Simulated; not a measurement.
# Re4Sb12, a composed functional +U: a self-consistent calculation at fixed positions

Program: an electronic-structure code (development build), plane waves with its own PAW datasets. The cell is a known structure type with other elements put in, at an estimated volume. It was generated, and needn't be a real material.

## Input

Lengths are in Å, energies in eV and positions fractional. Keys for the starting density, mixing and convergence are left out.

```yaml
crystal:
  lattice:
    - [-4.61161463, 4.61161463, 4.61161463]
    - [4.61161463, -4.61161463, 4.61161463]
    - [4.61161463, 4.61161463, -4.61161463]
  atoms:
    - { symbol: Re, position: [0.5, 0.5, 0.5] }
    - { symbol: Re, position: [0.0, 0.0, 0.5] }
    - { symbol: Re, position: [0.5, 0.0, 0.0] }
    - { symbol: Re, position: [0.0, 0.5, 0.0] }
    - { symbol: Sb, position: [0.4945, 0.1538, 0.3407] }
    - { symbol: Sb, position: [0.8131, 0.1538, 0.6593] }
    - { symbol: Sb, position: [0.5055, 0.8462, 0.6593] }
    - { symbol: Sb, position: [0.1869, 0.8462, 0.3407] }
    - { symbol: Sb, position: [0.3407, 0.4945, 0.1538] }
    - { symbol: Sb, position: [0.6593, 0.8131, 0.1538] }
    - { symbol: Sb, position: [0.6593, 0.5055, 0.8462] }
    - { symbol: Sb, position: [0.3407, 0.1869, 0.8462] }
    - { symbol: Sb, position: [0.1538, 0.3407, 0.4945] }
    - { symbol: Sb, position: [0.1538, 0.6593, 0.8131] }
    - { symbol: Sb, position: [0.8462, 0.6593, 0.5055] }
    - { symbol: Sb, position: [0.8462, 0.3407, 0.1869] }
kpoints:
  mp_grid: { grid: [3, 3, 3], shift: [0.0, 0.0, 0.0] }
magnetization:
  spin_polarized: false
scf:
  occupations: { method: fermi_dirac }
  lower_state_search: "off"
hamiltonian:
  pseudopotentials: { kind: paw }
  xc: { exchange: rpw86, correlation: lyp }
  hubbard:
    projectors: all-electron-ortho-atomic
    sites: [{ species: Re, l: d, u: 2.45, j: 0.9 }]
basis:
  ecutwfc: 420
```

## Result

- Free energy: -122072.4486 eV per cell, -7629.5280 eV per atom (its zero depends on the PAW datasets)
- Energy extrapolated to zero smearing: -122072.1940 eV per cell
- Valence electrons: 240
- k-points at the start of the run: 4
- Spin: not polarised

Electrons near each atom are the smooth valence density's integral over a sphere (radii in Å: Re 1.40, Sb 1.40). The spheres may overlap, only waves up to 11 Å⁻¹ are summed, and the values aren't ionic charges.

| Atom | Electrons |
|---|---|
| Re 1 | 13.98 |
| Re 2 | 13.98 |
| Re 3 | 13.98 |
| Re 4 | 13.98 |
| Sb 5 | 13.32 |
| Sb 6 | 13.32 |
| Sb 7 | 13.32 |
| Sb 8 | 13.32 |
| Sb 9 | 13.32 |
| Sb 10 | 13.32 |
| Sb 11 | 13.32 |
| Sb 12 | 13.32 |
| Sb 13 | 13.32 |
| Sb 14 | 13.32 |
| Sb 15 | 13.32 |
| Sb 16 | 13.32 |

Eigenvalues of the Hubbard occupation matrices (for one spin):

- Re 1 5d: 0.57 0.57 0.64 0.73 0.73
- Re 2 5d: 0.57 0.57 0.64 0.73 0.73
- Re 3 5d: 0.57 0.57 0.64 0.73 0.73
- Re 4 5d: 0.57 0.57 0.64 0.73 0.73

Long-wave Fourier components of the smooth valence density, as its integral over the cell times exp(-iG·r), in electrons:

| h k l | d, Å | Re | Im |
|---|---|---|---|
| 0 0 1 | 6.522 | -14.5 | 0.00 |
| 0 1 0 | 6.522 | -14.5 | 0.00 |
| 0 1 -1 | 6.522 | -14.5 | 0.00 |
| 1 0 0 | 6.522 | -14.5 | 0.00 |
| 1 0 -1 | 6.522 | -14.5 | 0.00 |
| 1 -1 0 | 6.522 | -14.5 | 0.00 |
| 1 1 -1 | 4.612 | -35.7 | 0.00 |
| 1 -1 1 | 4.612 | -35.7 | 0.00 |
| 1 -1 -1 | 4.612 | -35.7 | 0.00 |
| 0 1 1 | 3.765 | -14.8 | 0.00 |
| 0 1 -2 | 3.765 | -14.8 | 0.00 |
| 0 2 -1 | 3.765 | -14.8 | 0.00 |
| 1 0 1 | 3.765 | -14.8 | 0.00 |
| 1 0 -2 | 3.765 | -14.8 | 0.00 |

This state isn't known to be the ground state.
